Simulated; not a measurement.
# Pr4Sn2Zn10, PBE: a self-consistent calculation at fixed positions

Program: an electronic-structure code (development build), plane waves with its own PAW datasets. The cell is disordered. It was generated, and needn't be a real material.

## Input

Lengths are in Å, energies in eV and positions fractional. Keys for the starting density, mixing and convergence are left out.

```yaml
crystal:
  lattice:
    - [6.313506, 0.338108, -0.3352]
    - [-0.133627, 8.427312, -0.057669]
    - [-0.462229, 0.91333, 6.851271]
  atoms:
    - { symbol: Pr, position: [0.695194, 0.497662, 0.992012] }
    - { symbol: Pr, position: [0.411967, 0.849891, 0.770038] }
    - { symbol: Pr, position: [0.212975, 0.675848, 0.205718] }
    - { symbol: Pr, position: [0.628042, 0.213219, 0.644723] }
    - { symbol: Sn, position: [0.223771, 0.032789, 0.320953] }
    - { symbol: Sn, position: [0.98188, 0.446773, 0.582076] }
    - { symbol: Zn, position: [0.099218, 0.135698, 0.636397] }
    - { symbol: Zn, position: [0.851412, 0.889879, 0.975523] }
    - { symbol: Zn, position: [0.00698, 0.686635, 0.787299] }
    - { symbol: Zn, position: [0.630235, 0.689777, 0.459077] }
    - { symbol: Zn, position: [0.495325, 0.232241, 0.210316] }
    - { symbol: Zn, position: [0.878315, 0.157964, 0.099377] }
    - { symbol: Zn, position: [0.58491, 0.937848, 0.208698] }
    - { symbol: Zn, position: [0.276118, 0.303969, 0.879936] }
    - { symbol: Zn, position: [0.373365, 0.52523, 0.629459] }
    - { symbol: Zn, position: [0.945234, 0.853449, 0.459116] }
kpoints:
  mp_grid: { grid: [3, 2, 3], shift: [0.5, 0.0, 0.5] }
magnetization:
  spin_polarized: false
scf:
  occupations: { method: gaussian, width: 0.054 }
  lower_state_search: "off"
hamiltonian:
  pseudopotentials: { kind: paw }
  xc: pbe
basis:
  ecutwfc: 420
```

## Result

- Free energy: -72973.0577 eV per cell, -4560.8161 eV per atom (its zero depends on the PAW datasets)
- Energy extrapolated to zero smearing: -72972.9920 eV per cell
- Valence electrons: 200
- k-points at the start of the run: 10
- Spin: not polarised

Electrons near each atom are the smooth valence density's integral over a sphere (radii in Å: Pr 1.40, Sn 1.40, Zn 1.40). The spheres may overlap, only waves up to 11 Å⁻¹ are summed, and the values aren't ionic charges.

| Atom | Electrons |
|---|---|
| Pr 1 | 10.44 |
| Pr 2 | 10.46 |
| Pr 3 | 10.44 |
| Pr 4 | 10.45 |
| Sn 5 | 12.50 |
| Sn 6 | 12.40 |
| Zn 7 | 11.32 |
| Zn 8 | 11.28 |
| Zn 9 | 11.43 |
| Zn 10 | 11.32 |
| Zn 11 | 11.37 |
| Zn 12 | 11.25 |
| Zn 13 | 11.36 |
| Zn 14 | 11.28 |
| Zn 15 | 11.48 |
| Zn 16 | 11.35 |

Long-wave Fourier components of the smooth valence density, as its integral over the cell times exp(-iG·r), in electrons:

| h k l | d, Å | Re | Im |
|---|---|---|---|
| 0 1 0 | 8.350 | 10.7 | 4.67 |
| 0 0 1 | 6.824 | -7.80 | 7.27 |
| 1 0 0 | 6.283 | 3.99 | -1.09 |
| 0 1 1 | 5.661 | 7.43 | -34.2 |
| 1 1 0 | 5.153 | -2.55 | 10.5 |
| 0 1 -1 | 4.974 | 3.88 | 18.8 |
| 1 0 -1 | 4.920 | -12.5 | -2.16 |
| 1 -1 0 | 4.898 | 12.1 | -3.71 |
| 1 0 1 | 4.373 | 3.88 | 24.4 |
| 1 -1 -1 | 4.341 | 0.96 | -3.28 |
| 0 2 0 | 4.175 | -10.2 | -5.36 |
| 1 1 -1 | 4.143 | 2.59 | 19.7 |
| 1 1 1 | 4.082 | 2.29 | 10.8 |
| 0 2 1 | 3.790 | -11.8 | 4.03 |

This state isn't known to be the ground state.
